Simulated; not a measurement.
# VF3, r2SCAN: a self-consistent calculation at fixed positions

Program: an electronic-structure code (development build), plane waves with its own PAW datasets. The cell is a known structure type with other elements put in, at an estimated volume. It was generated, and needn't be a real material.

## Input

Lengths are in Å, energies in eV and positions fractional. Keys for the starting density, mixing and convergence are left out.

```yaml
crystal:
  lattice:
    - [3.92829318, 0.0, 0.0]
    - [0.0, 3.92829318, 0.0]
    - [0.0, 0.0, 3.92829318]
  atoms:
    - { symbol: V, position: [0.0, 0.0, 0.0], spin: 2.0 }
    - { symbol: F, position: [0.5, 0.0, 0.0] }
    - { symbol: F, position: [0.0, 0.5, 0.0] }
    - { symbol: F, position: [0.0, 0.0, 0.5] }
kpoints:
  mp_grid: { grid: [5, 5, 5], shift: [0.5, 0.5, 0.5] }
magnetization:
  spin_polarized: true
scf:
  occupations: { method: gaussian, width: 0.0142 }
hamiltonian:
  pseudopotentials: { kind: paw }
  xc: r2scan
basis:
  ecutwfc: 500
```

## Result

- Free energy: -5350.5787 eV per cell, -1337.6447 eV per atom (its zero depends on the PAW datasets)
- Energy extrapolated to zero smearing: -5350.5787 eV per cell
- Valence electrons: 34
- k-points at the start of the run: 63 (the crystal's symmetry wasn't imposed)
- Spin: collinear
- Total spin moment of the cell: about 2.0 μB

Electrons near each atom are the smooth valence density's integral over a sphere (radii in Å: V 1.40, F 0.96). The spheres may overlap, only waves up to 11 Å⁻¹ are summed, and the values aren't ionic charges. The spin moments are the program's own, from other spheres that don't overlap.

| Atom | Electrons | Spin moment, μB |
|---|---|---|
| V 1 | 12.57 | 1.57 |
| F 2 | 6.77 | 0.01 |
| F 3 | 6.77 | 0.01 |
| F 4 | 6.77 | 0.01 |

Long-wave Fourier components of the smooth valence density, as the integral over the cell of the density times exp(-iG·r), in electrons:

| h k l | d, Å | Re | Im |
|---|---|---|---|
| 0 0 1 | 3.928 | 15.6 | 0.00 |
| 0 1 0 | 3.928 | 15.6 | 0.00 |
| 1 0 0 | 3.928 | 15.6 | 0.00 |
| 0 1 1 | 2.778 | 2.49 | 0.00 |
| 0 1 -1 | 2.778 | 2.41 | 0.00 |
| 1 0 1 | 2.778 | 2.49 | 0.00 |
| 1 0 -1 | 2.778 | 2.41 | 0.00 |
| 1 1 0 | 2.778 | 2.49 | 0.00 |
| 1 -1 0 | 2.778 | 2.41 | 0.00 |
| 1 1 1 | 2.268 | -6.98 | 0.00 |
| 1 1 -1 | 2.268 | -7.04 | 0.00 |
| 1 -1 1 | 2.268 | -7.04 | 0.00 |
| 1 -1 -1 | 2.268 | -7.04 | 0.00 |
| 0 0 2 | 1.964 | 17.4 | 0.00 |

This state isn't known to be the ground state.
